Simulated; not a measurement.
# Sr4Co4As6Re, r2SCAN: a self-consistent calculation at fixed positions

Program: an electronic-structure code (development build), plane waves with its own PAW datasets. The cell is a crystal's, with a point defect. It was generated, and needn't be a real material.

## Input

Lengths are in Å, energies in eV and positions fractional. Keys for the starting density, mixing and convergence are left out.

```yaml
crystal:
  lattice:
    - [0.040575, 4.328241, -0.019115]
    - [8.190588, -2.087192, 0.012224]
    - [-1.029612, 2.197407, -9.803832]
  atoms:
    - { symbol: Sr, position: [0.247921, 0.870095, 0.330245] }
    - { symbol: Sr, position: [0.776978, 0.135283, 0.664121] }
    - { symbol: Sr, position: [0.35505, 0.719284, 0.983012] }
    - { symbol: Sr, position: [0.652069, 0.268474, 0.040976] }
    - { symbol: Co, position: [0.063254, 0.733541, 0.68852] }
    - { symbol: Co, position: [0.948888, 0.233247, 0.298968] }
    - { symbol: Co, position: [0.427481, 0.461033, 0.651774] }
    - { symbol: Co, position: [0.600691, 0.522597, 0.348385] }
    - { symbol: As, position: [0.020727, 0.023695, 0.863458] }
    - { symbol: As, position: [0.943986, 0.989185, 0.11216] }
    - { symbol: As, position: [0.178728, 0.534901, 0.175067] }
    - { symbol: As, position: [0.90336, 0.48304, 0.787584] }
    - { symbol: As, position: [0.403327, 0.229763, 0.447716] }
    - { symbol: As, position: [0.612198, 0.786245, 0.548241] }
    - { symbol: Re, position: [0.998932, 0.468391, 0.469911] }
kpoints:
  mp_grid: { grid: [4, 3, 2], shift: [0.5, 0.5, 0.0] }
magnetization:
  spin_polarized: false
scf:
  occupations: { method: fermi_dirac, width: 0.1006 }
  lower_state_search: "off"
hamiltonian:
  pseudopotentials: { kind: paw }
  xc: r2scan
basis:
  ecutwfc: 500
```

## Result

- Free energy: -74818.1893 eV per cell, -4987.8793 eV per atom (its zero depends on the PAW datasets)
- Energy extrapolated to zero smearing: -74817.9441 eV per cell
- Valence electrons: 213
- k-points at the start of the run: 12
- Spin: not polarised

Electrons near each atom are the smooth valence density's integral over a sphere (radii in Å: Sr 1.40, Co 1.39, As 1.40, Re 1.40). The spheres may overlap, only waves up to 11 Å⁻¹ are summed, and the values aren't ionic charges.

| Atom | Electrons |
|---|---|
| Sr 1 | 8.07 |
| Sr 2 | 8.09 |
| Sr 3 | 8.13 |
| Sr 4 | 8.03 |
| Co 5 | 16.39 |
| Co 6 | 16.52 |
| Co 7 | 16.44 |
| Co 8 | 16.50 |
| As 9 | 14.06 |
| As 10 | 14.11 |
| As 11 | 14.15 |
| As 12 | 14.18 |
| As 13 | 14.09 |
| As 14 | 13.95 |
| Re 15 | 13.37 |

Long-wave Fourier components of the smooth valence density, as its integral over the cell times exp(-iG·r), in electrons:

| h k l | d, Å | Re | Im |
|---|---|---|---|
| 0 0 1 | 9.794 | -32.4 | -2.20 |
| 0 1 0 | 8.163 | -31.0 | -4.44 |
| 0 1 -1 | 6.629 | 48.0 | 3.39 |
| 0 1 1 | 5.964 | 8.20 | 2.89 |
| 0 0 2 | 4.897 | -14.4 | -3.71 |
| 0 1 -2 | 4.413 | -6.25 | -0.71 |
| 1 0 0 | 4.126 | 26.0 | 0.78 |
| 1 -1 1 | 4.102 | 11.5 | 5.34 |
| 1 0 1 | 4.094 | 21.2 | 1.66 |
| 0 2 0 | 4.081 | 18.6 | -2.17 |
| 1 -1 0 | 4.043 | 5.57 | 8.06 |
| 0 1 2 | 4.014 | 34.8 | 1.77 |
| 0 2 -1 | 3.919 | 21.7 | -10.4 |
| 0 2 1 | 3.632 | 15.3 | -7.31 |

This state isn't known to be the ground state.
